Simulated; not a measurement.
# S8Y4K2Cu2Ir, PBE: a self-consistent calculation at fixed positions

Program: an electronic-structure code (development build), plane waves with its own PAW datasets. The cell is a crystal's, with a point defect. It was generated, and needn't be a real material.

## Input

Lengths are in Å, energies in eV and positions fractional. Keys for the starting density, mixing and convergence are left out.

```yaml
crystal:
  lattice:
    - [4.117635, 0.012414, -0.027609]
    - [2.037834, -6.972616, 0.049187]
    - [0.095596, 0.129033, -13.667605]
  atoms:
    - { symbol: S, position: [0.281274, 0.462205, 0.39418] }
    - { symbol: S, position: [0.71414, 0.534658, 0.896846] }
    - { symbol: S, position: [0.783762, 0.492, 0.595953] }
    - { symbol: S, position: [0.262763, 0.470015, 0.106515] }
    - { symbol: "Y", position: [0.398366, 0.240516, 0.948998] }
    - { symbol: "Y", position: [0.65754, 0.720561, 0.440637] }
    - { symbol: "Y", position: [0.650549, 0.743486, 0.045596] }
    - { symbol: "Y", position: [0.335985, 0.272903, 0.574418] }
    - { symbol: S, position: [0.990789, 0.981662, 0.986652] }
    - { symbol: S, position: [0.002297, 0.978772, 0.48829] }
    - { symbol: K, position: [0.104554, 0.799974, 0.750644] }
    - { symbol: K, position: [0.928827, 0.249421, 0.254096] }
    - { symbol: S, position: [0.41174, 0.18024, 0.750333] }
    - { symbol: S, position: [0.559607, 0.855151, 0.252345] }
    - { symbol: Cu, position: [0.837867, 0.29071, 0.764492] }
    - { symbol: Cu, position: [0.172344, 0.665885, 0.25688] }
    - { symbol: Ir, position: [0.555785, 0.851252, 0.625019] }
kpoints:
  mp_grid: { grid: [5, 3, 2], shift: [0.0, 0.0, 0.5] }
magnetization:
  spin_polarized: false
scf:
  occupations: { method: fermi_dirac }
  lower_state_search: "off"
hamiltonian:
  pseudopotentials: { kind: paw }
  xc: pbe
basis:
  ecutwfc: 420
```

## Result

- Free energy: -50892.1804 eV per cell, -2993.6577 eV per atom (its zero depends on the PAW datasets)
- Energy extrapolated to zero smearing: -50892.0685 eV per cell
- Valence electrons: 165
- k-points at the start of the run: 15
- Spin: not polarised

Electrons near each atom are the smooth valence density's integral over a sphere (radii in Å: S 1.32, Y 1.40, K 1.40, Cu 1.40, Ir 1.40). The spheres may overlap, only waves up to 11 Å⁻¹ are summed, and the values aren't ionic charges.

| Atom | Electrons |
|---|---|
| S 1 | 5.41 |
| S 2 | 5.41 |
| S 3 | 5.53 |
| S 4 | 5.38 |
| Y 5 | 8.80 |
| Y 6 | 8.97 |
| Y 7 | 8.84 |
| Y 8 | 9.01 |
| S 9 | 5.41 |
| S 10 | 5.23 |
| K 11 | 8.00 |
| K 12 | 7.83 |
| S 13 | 5.61 |
| S 14 | 5.34 |
| Cu 15 | 18.73 |
| Cu 16 | 18.49 |
| Ir 17 | 15.90 |

Long-wave Fourier components of the smooth valence density, as its integral over the cell times exp(-iG·r), in electrons:

| h k l | d, Å | Re | Im |
|---|---|---|---|
| 0 0 1 | 13.665 | -10.4 | 12.5 |
| 0 1 0 | 6.978 | -9.76 | 9.53 |
| 0 0 2 | 6.832 | -18.3 | -8.67 |
| 0 1 -1 | 6.261 | -31.5 | -22.3 |
| 0 1 1 | 6.169 | 24.6 | 3.13 |
| 0 1 -2 | 4.927 | -1.23 | 12.5 |
| 0 1 2 | 4.838 | 17.3 | -3.35 |
| 0 0 3 | 4.555 | 11.7 | 11.6 |
| 1 0 0 | 3.955 | -2.04 | 3.46 |
| 1 1 0 | 3.943 | -2.85 | -4.94 |
| 0 1 -3 | 3.847 | 15.6 | 10.3 |
| 1 0 1 | 3.818 | -17.1 | -7.41 |
| 1 1 1 | 3.796 | 27.7 | 2.48 |
| 0 1 3 | 3.783 | -2.84 | 11.1 |

This state isn't known to be the ground state.
